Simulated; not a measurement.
# TaSe2Pb, PBE: a self-consistent calculation at fixed positions

Program: an electronic-structure code (development build), plane waves with its own PAW datasets. The cell matches entry 1537921 of the Crystallography Open Database, at 1.043 times its volume per atom.

## Input

Lengths are in Å, energies in eV and positions fractional. Keys for the starting density, mixing and convergence are left out.

```yaml
crystal:
  lattice:
    - [3.488664, 0.0, 0.0]
    - [-1.744332, 3.021275, 0.0]
    - [0.0, 0.0, 9.482271]
  atoms:
    - { symbol: Ta, position: [0.3333, 0.6667, 0.5] }
    - { symbol: Se, position: [0.0, 0.0, 0.31] }
    - { symbol: Se, position: [0.0, 0.0, 0.69] }
    - { symbol: Pb, position: [0.0, 0.0, 0.0] }
kpoints:
  mp_grid: { grid: [6, 6, 2], shift: [0.0, 0.0, 0.0] }
magnetization:
  spin_polarized: false
scf:
  occupations: { method: fermi_dirac }
  lower_state_search: "off"
hamiltonian:
  pseudopotentials: { kind: paw }
  xc: pbe
basis:
  ecutwfc: 420
```

## Result

- Free energy: -32779.2493 eV per cell, -8194.8123 eV per atom (its zero depends on the PAW datasets)
- Energy extrapolated to zero smearing: -32779.2209 eV per cell
- Valence electrons: 59
- k-points at the start of the run: 26
- Spin: not polarised

Electrons near each atom are the smooth valence density's integral over a sphere (radii in Å: Ta 1.40, Se 1.40, Pb 1.40). The spheres may overlap, only waves up to 11 Å⁻¹ are summed, and the values aren't ionic charges.

| Atom | Electrons |
|---|---|
| Ta 1 | 10.99 |
| Se 2 | 15.09 |
| Se 3 | 15.09 |
| Pb 4 | 11.91 |

Long-wave Fourier components of the smooth valence density, as its integral over the cell times exp(-iG·r), in electrons:

| h k l | d, Å | Re | Im |
|---|---|---|---|
| 0 0 1 | 9.482 | -10.3 | 0.00 |
| 0 0 2 | 4.741 | 0.41 | 0.00 |
| 0 0 3 | 3.161 | 21.5 | 0.00 |
| 0 1 0 | 3.021 | 26.0 | 5.66 |
| 1 0 0 | 3.021 | 26.0 | -5.66 |
| 1 -1 0 | 3.021 | 26.0 | 5.66 |
| 0 1 1 | 2.879 | 2.41 | -5.32 |
| 0 1 -1 | 2.879 | 2.41 | -5.32 |
| 1 0 1 | 2.879 | 2.41 | 5.32 |
| 1 0 -1 | 2.879 | 2.41 | 5.32 |
| 1 -1 1 | 2.879 | 2.41 | -5.32 |
| 1 -1 -1 | 2.879 | 2.41 | -5.32 |
| 0 1 2 | 2.548 | -10.5 | 4.48 |
| 0 1 -2 | 2.548 | -10.5 | 4.48 |

This state isn't known to be the ground state.
